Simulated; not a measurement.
# Be2LuGe2, r2SCAN: a self-consistent calculation at fixed positions

Program: an electronic-structure code (development build), plane waves with its own PAW datasets. The cell is a known structure type with other elements put in, at an estimated volume. It was generated, and needn't be a real material.

## Input

Lengths are in Å, energies in eV and positions fractional. Keys for the starting density, mixing and convergence are left out.

```yaml
crystal:
  lattice:
    - [3.909807, 0.0, 0.0]
    - [-1.954904, 3.385997, 0.0]
    - [0.0, 0.0, 6.217158]
  atoms:
    - { symbol: Be, position: [0.3333, 0.6667, 0.6415] }
    - { symbol: Be, position: [0.6667, 0.3333, 0.3585] }
    - { symbol: Lu, position: [0.0, 0.0, 0.0] }
    - { symbol: Ge, position: [0.3333, 0.6667, 0.25137] }
    - { symbol: Ge, position: [0.6667, 0.3333, 0.74863] }
kpoints:
  mp_grid: { grid: [5, 5, 3], shift: [0.0, 0.0, 0.0] }
magnetization:
  spin_polarized: false
scf:
  occupations: { method: gaussian, width: 0.0222 }
  lower_state_search: "off"
hamiltonian:
  pseudopotentials: { kind: paw }
  xc: r2scan
basis:
  ecutwfc: 500
```

## Result

- Free energy: -23537.3188 eV per cell, -4707.4638 eV per atom (its zero depends on the PAW datasets)
- Energy extrapolated to zero smearing: -23537.3186 eV per cell
- Valence electrons: 57
- k-points at the start of the run: 24
- Spin: not polarised

Electrons near each atom are the smooth valence density's integral over a sphere (radii in Å: Be 1.31, Lu 1.40, Ge 1.40). The spheres may overlap, only waves up to 11 Å⁻¹ are summed, and the values aren't ionic charges.

| Atom | Electrons |
|---|---|
| Be 1 | 1.83 |
| Be 2 | 1.83 |
| Lu 3 | 23.02 |
| Ge 4 | 13.30 |
| Ge 5 | 13.30 |

Long-wave Fourier components of the smooth valence density, as its integral over the cell times exp(-iG·r), in electrons:

| h k l | d, Å | Re | Im |
|---|---|---|---|
| 0 0 1 | 6.217 | 20.4 | 0.00 |
| 0 1 0 | 3.386 | 7.23 | 0.00 |
| 1 0 0 | 3.386 | 7.23 | 0.00 |
| 1 -1 0 | 3.386 | 7.21 | 0.00 |
| 0 0 2 | 3.109 | -2.58 | 0.00 |
| 0 1 1 | 2.974 | 33.5 | 0.00 |
| 0 1 -1 | 2.974 | 1.38 | 0.00 |
| 1 0 1 | 2.974 | 1.38 | 0.00 |
| 1 0 -1 | 2.974 | 33.5 | 0.00 |
| 1 -1 1 | 2.974 | 33.5 | 0.00 |
| 1 -1 -1 | 2.974 | 1.39 | 0.00 |
| 0 1 2 | 2.290 | 22.5 | 0.00 |
| 0 1 -2 | 2.290 | 22.4 | 0.00 |
| 1 0 2 | 2.290 | 22.4 | 0.00 |

This state isn't known to be the ground state.
